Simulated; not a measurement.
# Ni2F4, a composed functional: a self-consistent calculation at fixed positions

Program: an electronic-structure code (development build), plane waves with its own PAW datasets. The cell is strained, with displaced atoms. It was generated, and needn't be a real material.

## Input

Lengths are in Å, energies in eV and positions fractional. Keys for the starting density, mixing and convergence are left out.

```yaml
crystal:
  lattice:
    - [4.688094, 0.001117, 0.025798]
    - [0.001117, 4.698084, 0.025791]
    - [0.01711, 0.017105, 3.138157]
  atoms:
    - { symbol: Ni, position: [0.020622, 0.024717, 0.971609], spin: 2.0 }
    - { symbol: Ni, position: [0.511908, 0.497192, 0.493988], spin: 2.0 }
    - { symbol: F, position: [0.322653, 0.336154, 0.027444] }
    - { symbol: F, position: [0.193843, 0.803492, 0.48132] }
    - { symbol: F, position: [0.68617, 0.713332, 0.989715] }
    - { symbol: F, position: [0.787028, 0.201389, 0.482403] }
kpoints:
  mp_grid: { grid: [2, 2, 4], shift: [0, 0, 0] }
magnetization:
  spin_polarized: true
scf:
  occupations: { method: fermi_dirac, width: 0.018 }
  lower_state_search: full
hamiltonian:
  pseudopotentials: { kind: paw }
  xc:
    exchange: hjs_pbesol
    correlation: pbesol
    exx: { coeff: 0.168, omega: 0.194 }
basis:
  ecutwfc: 420
```

## Result

The hybrid ran on the mesh above. Its free energy and density were then corrected to a 4×4×6 mesh, by adding the change that a PBEsol run showed between the two meshes.

- Free energy: -14829.3231 eV per cell, -2471.5538 eV per atom (its zero depends on the PAW datasets)
- Valence electrons: 64
- k-points at the start of the run: 12
- Spin: collinear
- Total spin moment of the cell: about 0.0 μB

Electrons near each atom are the smooth valence density's integral over a sphere (radii in Å: Ni 1.38, F 0.96). The spheres may overlap, only waves up to 11 Å⁻¹ are summed, and the values aren't ionic charges. The spin moments are the program's own, from other spheres that don't overlap.

| Atom | Electrons | Spin moment, μB |
|---|---|---|
| Ni 1 | 17.24 | -1.73 |
| Ni 2 | 17.78 | 1.69 |
| F 3 | 6.77 | 0.04 |
| F 4 | 6.73 | -0.04 |
| F 5 | 6.73 | 0.04 |
| F 6 | 6.75 | -0.02 |

Long-wave Fourier components of the smooth valence density, as its integral over the cell times exp(-iG·r), in electrons:

| h k l | d, Å | Re | Im |
|---|---|---|---|
| 0 1 0 | 4.698 | -0.93 | -1.95 |
| 1 0 0 | 4.688 | -1.75 | -0.45 |
| 1 1 0 | 3.319 | 31.0 | -2.77 |
| 1 -1 0 | 3.318 | 29.8 | -0.19 |
| 0 0 1 | 3.138 | -0.25 | 0.02 |
| 0 1 1 | 2.623 | 17.1 | 1.70 |
| 1 0 1 | 2.621 | 16.9 | 0.06 |
| 0 1 -1 | 2.596 | 18.5 | -3.66 |
| 1 0 -1 | 2.595 | 18.4 | -5.12 |
| 0 2 0 | 2.349 | 9.24 | -0.91 |
| 2 0 0 | 2.344 | 9.30 | -5.36 |
| 1 1 1 | 2.298 | -14.4 | -1.16 |
| 1 -1 1 | 2.280 | 15.9 | 5.03 |
| 1 -1 -1 | 2.280 | 16.3 | 1.10 |

This state isn't known to be the ground state.
